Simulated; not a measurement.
# LaS, PBE: a self-consistent calculation at fixed positions

Program: an electronic-structure code (development build), plane waves with its own PAW datasets. The cell matches entry 1539531 of the Crystallography Open Database, at 0.954 times its volume per atom.

## Input

Lengths are in Å, energies in eV and positions fractional. Keys for the starting density, mixing and convergence are left out.

```yaml
crystal:
  lattice:
    - [0.0, 2.881769, 2.881769]
    - [2.881769, 0.0, 2.881769]
    - [2.881769, 2.881769, 0.0]
  atoms:
    - { symbol: La, position: [0.0, 0.0, 0.0] }
    - { symbol: S, position: [0.5, 0.5, 0.5] }
kpoints:
  mp_grid: { grid: [5, 5, 5], shift: [0.0, 0.0, 0.0] }
magnetization:
  spin_polarized: false
scf:
  occupations: { method: fermi_dirac }
  lower_state_search: "off"
hamiltonian:
  pseudopotentials: { kind: paw }
  xc: pbe
basis:
  ecutwfc: 420
```

## Result

- Free energy: -7156.4838 eV per cell, -3578.2419 eV per atom (its zero depends on the PAW datasets)
- Energy extrapolated to zero smearing: -7156.4662 eV per cell
- Valence electrons: 17
- k-points at the start of the run: 10
- Spin: not polarised

Electrons near each atom are the smooth valence density's integral over a sphere (radii in Å: La 1.40, S 1.32). The spheres may overlap, only waves up to 11 Å⁻¹ are summed, and the values aren't ionic charges.

| Atom | Electrons |
|---|---|
| La 1 | 8.30 |
| S 2 | 5.50 |

Long-wave Fourier components of the smooth valence density, as its integral over the cell times exp(-iG·r), in electrons:

| h k l | d, Å | Re | Im |
|---|---|---|---|
| 1 1 1 | 3.328 | 1.59 | 0.00 |
| 0 0 1 | 3.328 | 1.59 | 0.00 |
| 0 1 0 | 3.328 | 1.59 | 0.00 |
| 1 0 0 | 3.328 | 1.59 | 0.00 |
| 0 1 1 | 2.882 | 6.22 | 0.00 |
| 1 0 1 | 2.882 | 6.22 | 0.00 |
| 1 1 0 | 2.882 | 6.22 | 0.00 |
| 0 1 -1 | 2.038 | 2.40 | 0.00 |
| 1 0 -1 | 2.038 | 2.40 | 0.00 |
| 1 1 2 | 2.038 | 2.40 | 0.00 |
| 1 2 1 | 2.038 | 2.40 | 0.00 |
| 1 -1 0 | 2.038 | 2.40 | 0.00 |
| 2 1 1 | 2.038 | 2.40 | 0.00 |
| 0 2 1 | 1.738 | 0.42 | 0.00 |

This state isn't known to be the ground state.
